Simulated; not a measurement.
# Se6Sn2Cu4, PBE: a self-consistent calculation at fixed positions

Program: an electronic-structure code (development build), plane waves with its own PAW datasets. The cell is a slab in vacuum. It was generated, and needn't be a real material.

## Input

Lengths are in Å, energies in eV and positions fractional. Keys for the starting density, mixing and convergence are left out.

```yaml
crystal:
  lattice:
    - [6.914421, 0.0, 0.0]
    - [-3.127498, 6.075607, 0.0]
    - [0.0, 0.0, 14.923531]
  atoms:
    - { symbol: Se, position: [0.08146, 0.517987, 0.356498] }
    - { symbol: Se, position: [0.346619, 0.903792, 0.135695] }
    - { symbol: Sn, position: [0.681962, 0.569264, 0.29925] }
    - { symbol: Sn, position: [0.368096, 0.537107, 0.081734] }
    - { symbol: Se, position: [0.364846, 0.187368, 0.364474] }
    - { symbol: Se, position: [0.99788, 0.172473, 0.126542] }
    - { symbol: Cu, position: [0.039241, 0.204584, 0.295502] }
    - { symbol: Cu, position: [0.031863, 0.868503, 0.084157] }
    - { symbol: Cu, position: [0.702349, 0.193179, 0.078723] }
    - { symbol: Cu, position: [0.367317, 0.879345, 0.278274] }
    - { symbol: Se, position: [0.717942, 0.890526, 0.35033] }
    - { symbol: Se, position: [0.707457, 0.480627, 0.120266] }
kpoints:
  mp_grid: { grid: [3, 3, 1], shift: [0.5, 0.5, 0.0] }
magnetization:
  spin_polarized: false
scf:
  occupations: { method: fermi_dirac }
  lower_state_search: "off"
hamiltonian:
  pseudopotentials: { kind: paw }
  xc: pbe
basis:
  ecutwfc: 420
```

## Result

- Free energy: -71362.3754 eV per cell, -5946.8646 eV per atom (its zero depends on the PAW datasets)
- Energy extrapolated to zero smearing: -71362.2611 eV per cell
- Valence electrons: 200
- k-points at the start of the run: 5
- Spin: not polarised

Electrons near each atom are the smooth valence density's integral over a sphere (radii in Å: Se 1.40, Sn 1.40, Cu 1.40). The spheres may overlap, only waves up to 11 Å⁻¹ are summed, and the values aren't ionic charges.

| Atom | Electrons |
|---|---|
| Se 1 | 14.94 |
| Se 2 | 15.33 |
| Sn 3 | 12.31 |
| Sn 4 | 12.13 |
| Se 5 | 14.91 |
| Se 6 | 15.20 |
| Cu 7 | 18.62 |
| Cu 8 | 18.59 |
| Cu 9 | 18.94 |
| Cu 10 | 18.64 |
| Se 11 | 15.21 |
| Se 12 | 15.36 |

Long-wave Fourier components of the smooth valence density, as its integral over the cell times exp(-iG·r), in electrons:

| h k l | d, Å | Re | Im |
|---|---|---|---|
| 0 0 1 | 14.924 | 35.0 | -145 |
| 0 0 2 | 7.462 | -28.4 | -19.3 |
| 1 0 0 | 6.148 | 7.02 | -3.59 |
| 0 1 0 | 6.076 | 20.2 | -9.45 |
| 1 -1 0 | 5.868 | -7.48 | 1.37 |
| 1 0 1 | 5.684 | -2.10 | 5.68 |
| 1 0 -1 | 5.684 | 10.5 | 14.4 |
| 0 1 1 | 5.627 | 1.17 | -18.5 |
| 0 1 -1 | 5.627 | 11.1 | 14.0 |
| 1 -1 1 | 5.461 | -2.88 | -6.41 |
| 1 -1 -1 | 5.461 | -11.6 | -17.4 |
| 0 0 3 | 4.974 | 38.4 | -57.7 |
| 1 0 2 | 4.745 | 12.6 | 7.32 |
| 1 0 -2 | 4.745 | -8.74 | 15.2 |

This state isn't known to be the ground state.
